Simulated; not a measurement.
# Tl3SbS3, PBE0: a self-consistent calculation at fixed positions

Program: an electronic-structure code (development build), plane waves with its own PAW datasets. The cell is a known structure type with other elements put in, at an estimated volume. It was generated, and needn't be a real material.

## Input

Lengths are in Å, energies in eV and positions fractional. Keys for the starting density, mixing and convergence are left out.

```yaml
crystal:
  lattice:
    - [6.107656, 0.0, 0.0]
    - [-1.670172, 5.874857, 0.0]
    - [-1.670172, -2.21117, 5.442859]
  atoms:
    - { symbol: Tl, position: [0.9957, 0.9957, 0.6088] }
    - { symbol: Tl, position: [0.6088, 0.9957, 0.9957] }
    - { symbol: Tl, position: [0.9957, 0.6088, 0.9957] }
    - { symbol: Sb, position: [0.4458, 0.4458, 0.4458] }
    - { symbol: S, position: [0.431, 0.431, 0.067] }
    - { symbol: S, position: [0.067, 0.431, 0.431] }
    - { symbol: S, position: [0.431, 0.067, 0.431] }
kpoints:
  mp_grid: { grid: [2, 2, 2], shift: [0, 0, 0] }
magnetization:
  spin_polarized: false
scf:
  occupations: { method: gaussian, width: 0.0107 }
hamiltonian:
  pseudopotentials: { kind: paw }
  xc: pbe0
basis:
  ecutwfc: 420
```

## Result

The hybrid ran on the mesh above. Its free energy and density were then corrected to a 4×4×4 mesh, by adding the change that a PBE run showed between the two meshes.

- Free energy: -43532.0184 eV per cell, -6218.8598 eV per atom (its zero depends on the PAW datasets)
- Valence electrons: 72
- k-points at the start of the run: 4
- Spin: not polarised

Electrons near each atom are the smooth valence density's integral over a sphere (radii in Å: Tl 1.40, Sb 1.40, S 1.32). The spheres may overlap, only waves up to 11 Å⁻¹ are summed, and the values aren't ionic charges.

| Atom | Electrons |
|---|---|
| Tl 1 | 11.14 |
| Tl 2 | 11.14 |
| Tl 3 | 11.14 |
| Sb 4 | 13.46 |
| S 5 | 5.40 |
| S 6 | 5.40 |
| S 7 | 5.40 |

Long-wave Fourier components of the smooth valence density, as its integral over the cell times exp(-iG·r), in electrons:

| h k l | d, Å | Re | Im |
|---|---|---|---|
| 1 0 0 | 5.443 | -3.25 | -2.88 |
| 0 0 1 | 5.443 | -3.25 | -2.88 |
| 0 1 0 | 5.443 | -3.25 | -2.88 |
| 1 -1 0 | 4.874 | 5.34 | 0.00 |
| 0 1 -1 | 4.874 | 5.34 | 0.00 |
| 1 0 -1 | 4.874 | 5.34 | 0.00 |
| 1 1 -1 | 3.631 | -21.0 | 2.05 |
| 1 -1 1 | 3.631 | -21.0 | 2.05 |
| 1 -1 -1 | 3.631 | -21.0 | -2.05 |
| 1 1 0 | 3.280 | -1.36 | 17.7 |
| 1 0 1 | 3.280 | -1.36 | 17.7 |
| 0 1 1 | 3.280 | -1.36 | 17.7 |
| 2 -1 0 | 2.912 | -7.55 | -9.92 |
| 2 0 -1 | 2.912 | -7.55 | -9.92 |

This state isn't known to be the ground state.
